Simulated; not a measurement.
# Zn8TlSb7, r2SCAN: a self-consistent calculation at fixed positions

Program: an electronic-structure code (development build), plane waves with its own PAW datasets. The cell is a crystal's, with a point defect. It was generated, and needn't be a real material.

## Input

Lengths are in Å, energies in eV and positions fractional. Keys for the starting density, mixing and convergence are left out.

```yaml
crystal:
  lattice:
    - [6.083949, -0.019477, -0.026713]
    - [-0.024247, 7.56212, 0.07674]
    - [-0.034863, 0.080447, 7.887843]
  atoms:
    - { symbol: Zn, position: [0.452214, 0.116748, 0.858641] }
    - { symbol: Zn, position: [0.045167, 0.892323, 0.365994] }
    - { symbol: Zn, position: [0.955806, 0.386624, 0.131962] }
    - { symbol: Zn, position: [0.543859, 0.60562, 0.633332] }
    - { symbol: Zn, position: [0.550415, 0.885928, 0.139485] }
    - { symbol: Zn, position: [0.967267, 0.10485, 0.63306] }
    - { symbol: Zn, position: [0.056118, 0.609339, 0.863804] }
    - { symbol: Zn, position: [0.464317, 0.394021, 0.366826] }
    - { symbol: Tl, position: [0.147089, 0.094394, 0.104842] }
    - { symbol: Sb, position: [0.345502, 0.912834, 0.610689] }
    - { symbol: Sb, position: [0.649771, 0.41296, 0.884353] }
    - { symbol: Sb, position: [0.849155, 0.588754, 0.393619] }
    - { symbol: Sb, position: [0.867429, 0.914722, 0.880826] }
    - { symbol: Sb, position: [0.644787, 0.081037, 0.390566] }
    - { symbol: Sb, position: [0.366653, 0.587592, 0.100193] }
    - { symbol: Sb, position: [0.137658, 0.41292, 0.606667] }
kpoints:
  mp_grid: { grid: [3, 3, 3], shift: [0.5, 0.5, 0.5] }
magnetization:
  spin_polarized: false
scf:
  occupations: { method: fermi_dirac }
  lower_state_search: "off"
hamiltonian:
  pseudopotentials: { kind: paw }
  xc: r2scan
basis:
  ecutwfc: 500
```

## Result

- Free energy: -83556.6486 eV per cell, -5222.2905 eV per atom (its zero depends on the PAW datasets)
- Energy extrapolated to zero smearing: -83556.5698 eV per cell
- Valence electrons: 214
- k-points at the start of the run: 14
- Spin: not polarised

Electrons near each atom are the smooth valence density's integral over a sphere (radii in Å: Zn 1.40, Tl 1.40, Sb 1.40). The spheres may overlap, only waves up to 11 Å⁻¹ are summed, and the values aren't ionic charges.

| Atom | Electrons |
|---|---|
| Zn 1 | 11.28 |
| Zn 2 | 11.30 |
| Zn 3 | 11.28 |
| Zn 4 | 11.34 |
| Zn 5 | 11.28 |
| Zn 6 | 11.42 |
| Zn 7 | 11.33 |
| Zn 8 | 11.30 |
| Tl 9 | 11.49 |
| Sb 10 | 13.26 |
| Sb 11 | 13.27 |
| Sb 12 | 13.27 |
| Sb 13 | 13.26 |
| Sb 14 | 13.23 |
| Sb 15 | 13.26 |
| Sb 16 | 13.27 |

Long-wave Fourier components of the smooth valence density, as its integral over the cell times exp(-iG·r), in electrons:

| h k l | d, Å | Re | Im |
|---|---|---|---|
| 0 0 1 | 7.886 | -2.78 | 3.53 |
| 0 1 0 | 7.561 | -1.93 | 0.84 |
| 1 0 0 | 6.084 | -0.28 | 0.98 |
| 0 1 1 | 5.514 | -1.39 | 0.48 |
| 0 1 -1 | 5.403 | -3.35 | -1.02 |
| 1 0 -1 | 4.837 | -4.67 | -2.85 |
| 1 0 1 | 4.797 | 2.28 | 2.62 |
| 1 -1 0 | 4.754 | 1.28 | -0.40 |
| 1 1 0 | 4.725 | 2.15 | -0.63 |
| 1 -1 -1 | 4.107 | -6.69 | 1.29 |
| 1 1 1 | 4.064 | -1.97 | 3.48 |
| 1 1 -1 | 4.043 | -1.90 | -0.51 |
| 1 -1 1 | 4.037 | -1.25 | 3.21 |
| 0 0 2 | 3.943 | 6.67 | 2.52 |

This state isn't known to be the ground state.
